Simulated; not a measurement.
# WFe2S4, PBE +U: a self-consistent calculation at fixed positions

Program: an electronic-structure code (development build), plane waves with its own PAW datasets. The cell is a known structure type with other elements put in, at an estimated volume. It was generated, and needn't be a real material.

## Input

Lengths are in Å, energies in eV and positions fractional. Keys for the starting density, mixing and convergence are left out.

```yaml
crystal:
  lattice:
    - [0.0, 5.35292, 0.0]
    - [5.35292, 0.0, 0.0]
    - [2.67646, 2.67646, -4.949869]
  atoms:
    - { symbol: W, position: [0.0, 0.0, 0.0], spin: 1, spin_axis: [0.42952, 0.42952, -0.79437] }
    - { symbol: Fe, position: [0.0, 0.5, 0.0], spin: -4, spin_axis: [0.42952, 0.42952, -0.79437] }
    - { symbol: Fe, position: [0.5, 0.0, 0.0], spin: 4, spin_axis: [0.42952, 0.42952, -0.79437] }
    - { symbol: S, position: [0.357, 0.357, 0.7622] }
    - { symbol: S, position: [0.643, 0.1192, 0.2378] }
    - { symbol: S, position: [0.8808, 0.8808, 0.7622] }
    - { symbol: S, position: [0.1192, 0.643, 0.2378] }
kpoints:
  mp_grid: { grid: [4, 4, 4], shift: [0.0, 0.0, 0.5] }
magnetization:
  noncollinear: true
  spin_orbit: false
scf:
  occupations: { method: fermi_dirac }
hamiltonian:
  pseudopotentials: { kind: paw }
  xc: pbe
  hubbard:
    projectors: all-electron-ortho-atomic
    sites: [{ species: Fe, l: d, u_eff: 4.12 }]
basis:
  ecutwfc: 420
```

## Result

- Free energy: -22952.3354 eV per cell, -3278.9051 eV per atom (its zero depends on the PAW datasets)
- Energy extrapolated to zero smearing: -22952.3354 eV per cell
- Valence electrons: 70
- k-points at the start of the run: 64
- Spin: spinor wavefunctions
- Total spin moment of the cell: about (0.0, 0.0, 0.0) μB

Electrons near each atom are the smooth valence density's integral over a sphere (radii in Å: W 1.40, Fe 1.40, S 1.32). The spheres may overlap, only waves up to 11 Å⁻¹ are summed, and the values aren't ionic charges. The spin moments are the program's own, under a smooth weight round each atom that overlaps its neighbours', so an atom can show some of a neighbour's spin and they needn't add up to the total.

| Atom | Electrons | Spin moment (x, y, z), μB |
|---|---|---|
| W 1 | 13.41 | 0.00, 0.00, 0.00 |
| Fe 2 | 16.10 | -1.10, -1.10, 2.03 |
| Fe 3 | 16.10 | 1.10, 1.10, -2.03 |
| S 4 | 5.73 | 0.00, 0.00, 0.00 |
| S 5 | 5.73 | 0.00, 0.00, 0.00 |
| S 6 | 5.73 | 0.00, 0.00, 0.00 |
| S 7 | 5.73 | 0.00, 0.00, 0.00 |

Eigenvalues of the Hubbard occupation matrices (spin and orbital together):

- Fe 2 3d: 0.05 0.12 0.14 0.81 0.84 0.91 0.93 0.97 0.97 0.99
- Fe 3 3d: 0.05 0.12 0.14 0.81 0.84 0.91 0.93 0.97 0.97 0.99

Long-wave Fourier components of the smooth valence density, as its integral over the cell times exp(-iG·r), in electrons:

| h k l | d, Å | Re | Im |
|---|---|---|---|
| 0 0 1 | 4.950 | 39.9 | 0.00 |
| 0 1 0 | 4.709 | 11.4 | 0.00 |
| 0 1 1 | 4.709 | 11.4 | 0.00 |
| 1 0 0 | 4.709 | 11.4 | 0.00 |
| 1 0 1 | 4.709 | 11.4 | 0.00 |
| 1 1 1 | 3.785 | -16.2 | 0.00 |
| 1 -1 0 | 3.785 | -16.2 | 0.00 |
| 1 1 0 | 3.007 | -15.5 | 10.5 |
| 1 1 2 | 3.007 | -15.5 | -10.5 |
| 1 -1 1 | 3.007 | -15.5 | 10.5 |
| 1 -1 -1 | 3.007 | -15.5 | -10.5 |
| 0 1 2 | 2.809 | 6.35 | 0.00 |
| 0 1 -1 | 2.809 | 6.35 | 0.00 |
| 1 0 2 | 2.809 | 6.35 | 0.00 |

This state isn't known to be the ground state.
